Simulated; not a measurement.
# SnSb, a composed functional: a self-consistent calculation at fixed positions

Program: an electronic-structure code (development build), plane waves with its own PAW datasets. The cell is a known structure type with other elements put in, at an estimated volume, with no exact symmetry. It was generated, and needn't be a real material.

## Input

Lengths are in Å, energies in eV and positions fractional. Keys for the starting density, mixing and convergence are left out.

```yaml
crystal:
  lattice:
    - [-0.01402837, 3.2226104, 3.21920968]
    - [3.19947162, -0.00601173, 3.21119304]
    - [3.1986247, 3.21374684, -0.00516481]
  atoms:
    - { symbol: Sn, position: [0.975461, 0.074679, 0.966327] }
    - { symbol: Sb, position: [0.312253, 0.254458, 0.151722] }
kpoints:
  mp_grid: { grid: [5, 5, 5], shift: [0.5, 0.0, 0.0] }
magnetization:
  spin_polarized: false
scf:
  occupations: { method: fermi_dirac }
  lower_state_search: "off"
hamiltonian:
  pseudopotentials: { kind: paw }
  xc:
    exchange: { pbe: { weight: 1.0, kappa: 0.736, mu: 0.2399 } }
    correlation: lyp
basis:
  ecutwfc: 420
```

## Result

- Free energy: -12530.5952 eV per cell, -6265.2976 eV per atom (its zero depends on the PAW datasets)
- Energy extrapolated to zero smearing: -12530.5643 eV per cell
- Valence electrons: 29
- k-points at the start of the run: 63
- Spin: not polarised

Electrons near each atom are the smooth valence density's integral over a sphere (radii in Å: Sn 1.40, Sb 1.40). The spheres may overlap, only waves up to 11 Å⁻¹ are summed, and the values aren't ionic charges.

| Atom | Electrons |
|---|---|
| Sn 1 | 12.43 |
| Sb 2 | 13.32 |

Long-wave Fourier components of the smooth valence density, as its integral over the cell times exp(-iG·r), in electrons:

| h k l | d, Å | Re | Im |
|---|---|---|---|
| 1 0 0 | 3.724 | 5.49 | -8.20 |
| 0 1 0 | 3.712 | 8.23 | -14.7 |
| 0 0 1 | 3.711 | 15.4 | -6.46 |
| 1 1 1 | 3.703 | 7.45 | 9.22 |
| 1 0 1 | 3.221 | -1.10 | 0.98 |
| 1 1 0 | 3.218 | -0.38 | 1.15 |
| 0 1 1 | 3.206 | 0.53 | -7.38 |
| 1 -1 0 | 2.278 | 11.3 | 1.18 |
| 2 1 1 | 2.277 | 12.8 | -0.99 |
| 1 0 -1 | 2.276 | 9.75 | -6.09 |
| 0 1 -1 | 2.276 | 10.2 | -7.98 |
| 1 1 2 | 2.267 | 10.7 | 5.58 |
| 1 2 1 | 2.267 | 11.8 | -2.18 |
| 2 0 1 | 1.945 | 5.23 | 8.00 |

This state isn't known to be the ground state.
